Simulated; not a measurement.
# Pd2LaAl3, PBE with spin-orbit coupling: a self-consistent calculation at fixed positions

Program: an electronic-structure code (development build), plane waves with its own PAW datasets. The cell is strained, with displaced atoms. It was generated, and needn't be a real material.

## Input

Lengths are in Å, energies in eV and positions fractional. Keys for the starting density, mixing and convergence are left out.

```yaml
crystal:
  lattice:
    - [5.523807, -0.062009, -0.02989]
    - [-2.815605, 4.586154, -0.075276]
    - [-0.022936, -0.079941, 4.112012]
  atoms:
    - { symbol: Pd, position: [0.326302, 0.661898, 0.99558], spin: 1, spin_axis: [-0.00558, -0.01944, 0.9998] }
    - { symbol: Pd, position: [0.632079, 0.27304, 0.989194], spin: 1, spin_axis: [-0.00558, -0.01944, 0.9998] }
    - { symbol: La, position: [0.034086, 0.030414, 0.028396] }
    - { symbol: Al, position: [0.520176, 0.973248, 0.531263] }
    - { symbol: Al, position: [0.504627, 0.480963, 0.453854] }
    - { symbol: Al, position: [0.997128, 0.472691, 0.491636] }
kpoints:
  mp_grid: { grid: [4, 4, 5], shift: [0.0, 0.0, 0.5] }
magnetization:
  noncollinear: true
  spin_orbit: true
scf:
  occupations: { method: fermi_dirac }
hamiltonian:
  pseudopotentials: { kind: paw_fr }
  xc: pbe
basis:
  ecutwfc: 420
```

## Result

- Free energy: -21821.4621 eV per cell, -3636.9103 eV per atom (its zero depends on the PAW datasets)
- Energy extrapolated to zero smearing: -21821.4096 eV per cell
- Valence electrons: 56
- k-points at the start of the run: 80
- Spin: spinor wavefunctions, with every site's spin moment under 0.01 μB

Electrons near each atom are the smooth valence density's integral over a sphere (radii in Å: Pd 1.40, La 1.40, Al 1.40). The spheres may overlap, only waves up to 11 Å⁻¹ are summed, and the values aren't ionic charges.

| Atom | Electrons |
|---|---|
| Pd 1 | 17.62 |
| Pd 2 | 17.64 |
| La 3 | 8.35 |
| Al 4 | 2.66 |
| Al 5 | 2.38 |
| Al 6 | 2.37 |

Long-wave Fourier components of the smooth valence density, as the integral over the cell of the density times exp(-iG·r), in electrons:

| h k l | d, Å | Re | Im |
|---|---|---|---|
| 1 -1 0 | 4.771 | -11.6 | 1.61 |
| 1 0 0 | 4.673 | -11.7 | -3.44 |
| 0 1 0 | 4.552 | -4.66 | -3.55 |
| 0 0 1 | 4.109 | 30.6 | 0.07 |
| 1 0 -1 | 3.133 | -8.47 | -1.42 |
| 1 -1 1 | 3.130 | -8.64 | -1.01 |
| 0 1 -1 | 3.112 | -3.67 | -1.67 |
| 1 -1 -1 | 3.098 | -9.19 | 2.43 |
| 1 0 1 | 3.041 | -9.39 | -4.14 |
| 0 1 1 | 2.992 | -3.13 | -2.93 |
| 2 -1 0 | 2.761 | 24.6 | 0.43 |
| 1 -2 0 | 2.686 | 22.5 | -4.96 |
| 1 1 0 | 2.634 | 21.4 | 5.38 |
| 2 -2 0 | 2.386 | -3.70 | 0.75 |

This state isn't known to be the ground state.
